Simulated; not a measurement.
# Pr2Rh2SiC, r2SCAN: a self-consistent calculation at fixed positions

Program: an electronic-structure code (development build), plane waves with its own PAW datasets. The cell is a known structure type with other elements put in, at an estimated volume. It was generated, and needn't be a real material.

## Input

Lengths are in Å, energies in eV and positions fractional. Keys for the starting density, mixing and convergence are left out.

```yaml
crystal:
  lattice:
    - [-2.015674, 3.075001, 4.526667]
    - [4.031347, 0.0, 0.0]
    - [2.015674, 3.075001, -4.526667]
  atoms:
    - { symbol: Pr, position: [0.30991, 0.80991, 0.69009] }
    - { symbol: Pr, position: [0.69009, 0.19009, 0.30991] }
    - { symbol: Rh, position: [0.7956, 0.5, 0.7956] }
    - { symbol: Rh, position: [0.2044, 0.5, 0.2044] }
    - { symbol: Si, position: [0.0, 0.0, 0.0] }
    - { symbol: C, position: [0.5, 0.5, 0.5] }
kpoints:
  mp_grid: { grid: [4, 5, 4], shift: [0.0, 0.5, 0.0] }
magnetization:
  spin_polarized: false
scf:
  occupations: { method: cold, width: 0.0551 }
  lower_state_search: standard
hamiltonian:
  pseudopotentials: { kind: paw }
  xc: r2scan
basis:
  ecutwfc: 500
```

## Result

- Free energy: -27619.2475 eV per cell, -4603.2079 eV per atom (its zero depends on the PAW datasets)
- Energy extrapolated to zero smearing: -27619.2447 eV per cell
- Valence electrons: 68
- k-points at the start of the run: 27
- Spin: not polarised

Electrons near each atom are the smooth valence density's integral over a sphere (radii in Å: Pr 1.40, Rh 1.40, Si 1.40, C 1.06). The spheres may overlap, only waves up to 11 Å⁻¹ are summed, and the values aren't ionic charges.

| Atom | Electrons |
|---|---|
| Pr 1 | 10.43 |
| Pr 2 | 10.43 |
| Rh 3 | 16.97 |
| Rh 4 | 16.97 |
| Si 5 | 3.78 |
| C 6 | 4.20 |

Long-wave Fourier components of the smooth valence density, as its integral over the cell times exp(-iG·r), in electrons:

| h k l | d, Å | Re | Im |
|---|---|---|---|
| 0 0 1 | 5.087 | 0.52 | 0.00 |
| 1 0 0 | 5.087 | 0.52 | 0.00 |
| 1 0 -1 | 4.527 | 20.6 | 0.00 |
| 0 1 0 | 3.683 | -20.6 | 0.00 |
| 1 -1 -1 | 3.683 | -20.6 | 0.00 |
| 0 1 1 | 3.372 | -15.5 | 0.00 |
| 1 -1 0 | 3.372 | -15.5 | 0.00 |
| 1 0 1 | 3.075 | -3.24 | 0.00 |
| 1 0 -2 | 2.709 | 12.7 | 0.00 |
| 2 0 -1 | 2.709 | 12.7 | 0.00 |
| 0 1 -1 | 2.704 | 4.30 | 0.00 |
| 1 1 0 | 2.704 | 4.30 | 0.00 |
| 1 -1 -2 | 2.704 | 4.30 | 0.00 |
| 2 -1 -1 | 2.704 | 4.30 | 0.00 |

This state isn't known to be the ground state.
